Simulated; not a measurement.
# Bi2Se2, PBE: a self-consistent calculation at fixed positions

Program: an electronic-structure code (development build), plane waves with its own PAW datasets. The cell is a crystal's, with a point defect. It was generated, and needn't be a real material.

## Input

Lengths are in Å, energies in eV and positions fractional. Keys for the starting density, mixing and convergence are left out.

```yaml
crystal:
  lattice:
    - [4.23475, -0.117126, 0.048193]
    - [-2.218809, 3.535462, 0.058371]
    - [-2.03929, 1.438628, 9.310183]
  atoms:
    - { symbol: Bi, position: [0.422875, 0.667028, 0.180502] }
    - { symbol: Bi, position: [0.578848, 0.396137, 0.798022] }
    - { symbol: Se, position: [0.169232, 0.785371, 0.586416] }
    - { symbol: Se, position: [0.780808, 0.211819, 0.338228] }
kpoints:
  mp_grid: { grid: [5, 5, 2], shift: [0.5, 0.5, 0.0] }
magnetization:
  spin_polarized: false
scf:
  occupations: { method: fermi_dirac, width: 0.0764 }
  lower_state_search: "off"
hamiltonian:
  pseudopotentials: { kind: paw }
  xc: pbe
basis:
  ecutwfc: 420
```

## Result

- Free energy: -35730.8124 eV per cell, -8932.7031 eV per atom (its zero depends on the PAW datasets)
- Energy extrapolated to zero smearing: -35730.7952 eV per cell
- Valence electrons: 62
- k-points at the start of the run: 26
- Spin: not polarised

Electrons near each atom are the smooth valence density's integral over a sphere (radii in Å: Bi 1.40, Se 1.40). The spheres may overlap, only waves up to 11 Å⁻¹ are summed, and the values aren't ionic charges.

| Atom | Electrons |
|---|---|
| Bi 1 | 12.75 |
| Bi 2 | 12.59 |
| Se 3 | 14.72 |
| Se 4 | 14.92 |

Long-wave Fourier components of the smooth valence density, as its integral over the cell times exp(-iG·r), in electrons:

| h k l | d, Å | Re | Im |
|---|---|---|---|
| 0 0 1 | 9.297 | -11.2 | -4.37 |
| 0 0 2 | 4.648 | -15.9 | -2.13 |
| 1 -1 -1 | 3.676 | -10.4 | -2.37 |
| 1 -1 0 | 3.579 | -15.7 | -2.13 |
| 1 0 0 | 3.514 | -8.01 | 1.36 |
| 0 1 0 | 3.423 | -6.12 | 2.36 |
| 0 1 1 | 3.406 | -11.1 | -5.79 |
| 1 0 -1 | 3.378 | -18.9 | 1.47 |
| 1 -1 -2 | 3.278 | -2.32 | -4.81 |
| 1 0 1 | 3.203 | -3.94 | 2.84 |
| 0 0 3 | 3.099 | -2.47 | 7.22 |
| 1 -1 1 | 3.082 | 35.4 | 12.2 |
| 0 1 -1 | 3.048 | -3.24 | 1.35 |
| 0 1 2 | 3.012 | 34.4 | 8.93 |

This state isn't known to be the ground state.
